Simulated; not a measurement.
# CH4, HSE06: a self-consistent calculation at fixed positions

Program: an electronic-structure code (development build), plane waves with its own PAW datasets. The system is an isolated atom, molecule or cluster in a periodic box.

## Input

Lengths are in Å, energies in eV and positions fractional. Keys for the starting density, mixing and convergence are left out.

```yaml
crystal:
  lattice:
    - [13.116767, 0.0, 0.0]
    - [0.0, 13.026351, 0.0]
    - [0.0, 0.0, 13.0597]
  atoms:
    - { symbol: C, position: [0.508573205, 0.527460853, 0.504363292] }
    - { symbol: H, position: [0.484494128, 0.558513638, 0.438671359] }
    - { symbol: H, position: [0.436762855, 0.505617019, 0.561328641] }
    - { symbol: H, position: [0.563237145, 0.560205586, 0.549668226] }
    - { symbol: H, position: [0.528025958, 0.439794414, 0.476565963] }
kpoints:
  mp_grid: { grid: [1, 1, 1], shift: [0, 0, 0] }
magnetization:
  spin_polarized: false
scf:
  occupations: { method: fixed }
hamiltonian:
  pseudopotentials: { kind: paw }
  xc: hse06
basis:
  ecutwfc: 420
```

## Result

- Free energy: -315.0114 eV per cell, -63.0023 eV per atom (its zero depends on the PAW datasets)
- Valence electrons: 8
- k-points at the start of the run: 1
- Spin: not polarised

Electrons near each atom are the smooth valence density's integral over a sphere (radii in Å: C 1.06, H 0.66). The spheres may overlap, only waves up to 11 Å⁻¹ are summed, and the values aren't ionic charges.

| Atom | Electrons |
|---|---|
| C 1 | 4.50 |
| H 2 | 0.99 |
| H 3 | 0.73 |
| H 4 | 0.96 |
| H 5 | 0.73 |

Long-wave Fourier components of the smooth valence density, as its integral over the cell times exp(-iG·r), in electrons:

| h k l | d, Å | Re | Im |
|---|---|---|---|
| 1 0 0 | 13.117 | -7.62 | 0.28 |
| 0 0 1 | 13.060 | -7.61 | 0.27 |
| 0 1 0 | 13.026 | -7.53 | 1.05 |
| 1 0 1 | 9.255 | 7.27 | -0.51 |
| 1 0 -1 | 9.255 | 7.23 | -0.07 |
| 1 1 0 | 9.243 | 7.13 | -1.25 |
| 1 -1 0 | 9.243 | 7.23 | 0.75 |
| 0 1 1 | 9.223 | 7.11 | -1.26 |
| 0 1 -1 | 9.223 | 7.22 | -0.72 |
| 1 1 1 | 7.545 | -6.76 | 1.37 |
| 1 1 -1 | 7.545 | -6.81 | 1.02 |
| 1 -1 1 | 7.545 | -6.96 | -0.42 |
| 1 -1 -1 | 7.545 | -6.80 | -0.95 |
| 2 0 0 | 6.558 | 6.59 | -0.52 |

This state isn't known to be the ground state.
